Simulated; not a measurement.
# BiN2Cr2, a composed functional: a self-consistent calculation at fixed positions

Program: an electronic-structure code (development build), plane waves with its own PAW datasets. The cell is a known structure type with other elements put in, then strained and with its atoms displaced. It was generated, and needn't be a real material.

## Input

Lengths are in Å, energies in eV and positions fractional. Keys for the starting density, mixing and convergence are left out.

```yaml
crystal:
  lattice:
    - [0.003652, 3.569652, 0.027387]
    - [3.536078, 0.003652, 0.026839]
    - [1.725012, 1.740884, -5.884774]
  atoms:
    - { symbol: Bi, position: [0.937587, 0.024136, 0.003074] }
    - { symbol: "N", position: [0.259135, 0.69551, 0.492563] }
    - { symbol: "N", position: [0.728598, 0.180903, 0.516659] }
    - { symbol: Cr, position: [0.307863, 0.382826, 0.325289] }
    - { symbol: Cr, position: [0.638875, 0.663031, 0.66621] }
kpoints:
  mp_grid: { grid: [4, 4, 2], shift: [0, 0, 0] }
magnetization:
  spin_polarized: false
scf:
  occupations: { method: fermi_dirac, width: 0.0109 }
hamiltonian:
  pseudopotentials: { kind: paw }
  xc:
    exchange: pbe
    correlation: pbe
    exx: [{ coeff: 0.38, omega: 1.05 }, { coeff: 0.132 }]
basis:
  ecutwfc: 420
```

## Result

The hybrid ran on the mesh above. Its free energy and density were then corrected to a 5×5×3 mesh, by adding the change that a PBE run showed between the two meshes.

- Free energy: -19915.3194 eV per cell, -3983.0639 eV per atom (its zero depends on the PAW datasets)
- Valence electrons: 53
- k-points at the start of the run: 20
- Spin: not polarised

Electrons near each atom are the smooth valence density's integral over a sphere (radii in Å: Bi 1.40, N 1.02, Cr 1.40). The spheres may overlap, only waves up to 11 Å⁻¹ are summed, and the values aren't ionic charges.

| Atom | Electrons |
|---|---|
| Bi 1 | 12.82 |
| N 2 | 4.97 |
| N 3 | 4.85 |
| Cr 4 | 13.86 |
| Cr 5 | 13.84 |

Long-wave Fourier components of the smooth valence density, as its integral over the cell times exp(-iG·r), in electrons:

| h k l | d, Å | Re | Im |
|---|---|---|---|
| 0 0 1 | 5.911 | -8.52 | -0.28 |
| 1 0 0 | 3.432 | -2.45 | 1.75 |
| 1 0 1 | 3.402 | -1.65 | 1.25 |
| 0 1 0 | 3.402 | -3.50 | 0.66 |
| 0 1 1 | 3.373 | 1.62 | -0.51 |
| 0 0 2 | 2.955 | 4.58 | -1.21 |
| 1 0 -1 | 2.666 | 24.2 | 5.22 |
| 0 1 -1 | 2.652 | 22.4 | -4.07 |
| 1 0 2 | 2.625 | 23.0 | 6.02 |
| 0 1 2 | 2.612 | 22.5 | -3.03 |
| 1 1 1 | 2.514 | 17.2 | -0.10 |
| 1 -1 0 | 2.510 | 15.4 | 10.3 |
| 1 1 0 | 2.332 | 4.96 | 3.34 |
| 1 -1 -1 | 2.310 | 0.54 | -1.36 |

This state isn't known to be the ground state.
